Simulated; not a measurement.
# O2Tb2Hg, r2SCAN: a self-consistent calculation at fixed positions

Program: an electronic-structure code (development build), plane waves with its own PAW datasets. The cell is a known structure type with other elements put in, at an estimated volume. It was generated, and needn't be a real material.

## Input

Lengths are in Å, energies in eV and positions fractional. Keys for the starting density, mixing and convergence are left out.

```yaml
crystal:
  lattice:
    - [0.0, 3.701775, 0.0]
    - [3.701775, 0.0, 0.0]
    - [1.850888, 1.850888, -6.359345]
  atoms:
    - { symbol: O, position: [0.138, 0.138, 0.724] }
    - { symbol: O, position: [0.862, 0.862, 0.276] }
    - { symbol: Tb, position: [0.338, 0.338, 0.324] }
    - { symbol: Tb, position: [0.662, 0.662, 0.676] }
    - { symbol: Hg, position: [0.0, 0.0, 0.0] }
kpoints:
  mp_grid: { grid: [5, 5, 3], shift: [0.5, 0.5, 0.0] }
magnetization:
  spin_polarized: false
scf:
  occupations: { method: fermi_dirac }
  lower_state_search: standard
hamiltonian:
  pseudopotentials: { kind: paw }
  xc: r2scan
basis:
  ecutwfc: 500
```

## Result

- Free energy: -34867.6281 eV per cell, -6973.5256 eV per atom (its zero depends on the PAW datasets)
- Energy extrapolated to zero smearing: -34867.4797 eV per cell
- Valence electrons: 70
- k-points at the start of the run: 38 (the crystal's symmetry wasn't imposed)
- Spin: not polarised

Electrons near each atom are the smooth valence density's integral over a sphere (radii in Å: O 0.95, Tb 1.40, Hg 1.40). The spheres may overlap, only waves up to 11 Å⁻¹ are summed, and the values aren't ionic charges.

| Atom | Electrons |
|---|---|
| O 1 | 5.87 |
| O 2 | 5.87 |
| Tb 3 | 16.87 |
| Tb 4 | 16.87 |
| Hg 5 | 19.83 |

Long-wave Fourier components of the smooth valence density, as its integral over the cell times exp(-iG·r), in electrons:

| h k l | d, Å | Re | Im |
|---|---|---|---|
| 0 0 1 | 6.359 | 1.07 | 0.00 |
| 0 1 1 | 3.554 | 6.57 | -0.04 |
| 1 0 1 | 3.554 | 6.57 | 0.04 |
| 0 1 0 | 3.554 | 6.57 | 0.04 |
| 1 0 0 | 3.554 | 6.57 | -0.04 |
| 0 0 2 | 3.180 | -9.91 | 0.00 |
| 0 1 2 | 2.788 | 26.2 | 0.06 |
| 1 0 2 | 2.788 | 26.2 | -0.06 |
| 0 1 -1 | 2.788 | 26.2 | -0.06 |
| 1 0 -1 | 2.788 | 26.2 | 0.06 |
| 1 -1 0 | 2.618 | 39.8 | 0.00 |
| 1 1 1 | 2.618 | 39.8 | 0.00 |
| 1 1 2 | 2.421 | 0.09 | 0.00 |
| 1 -1 1 | 2.421 | 0.09 | 0.00 |

This state isn't known to be the ground state.
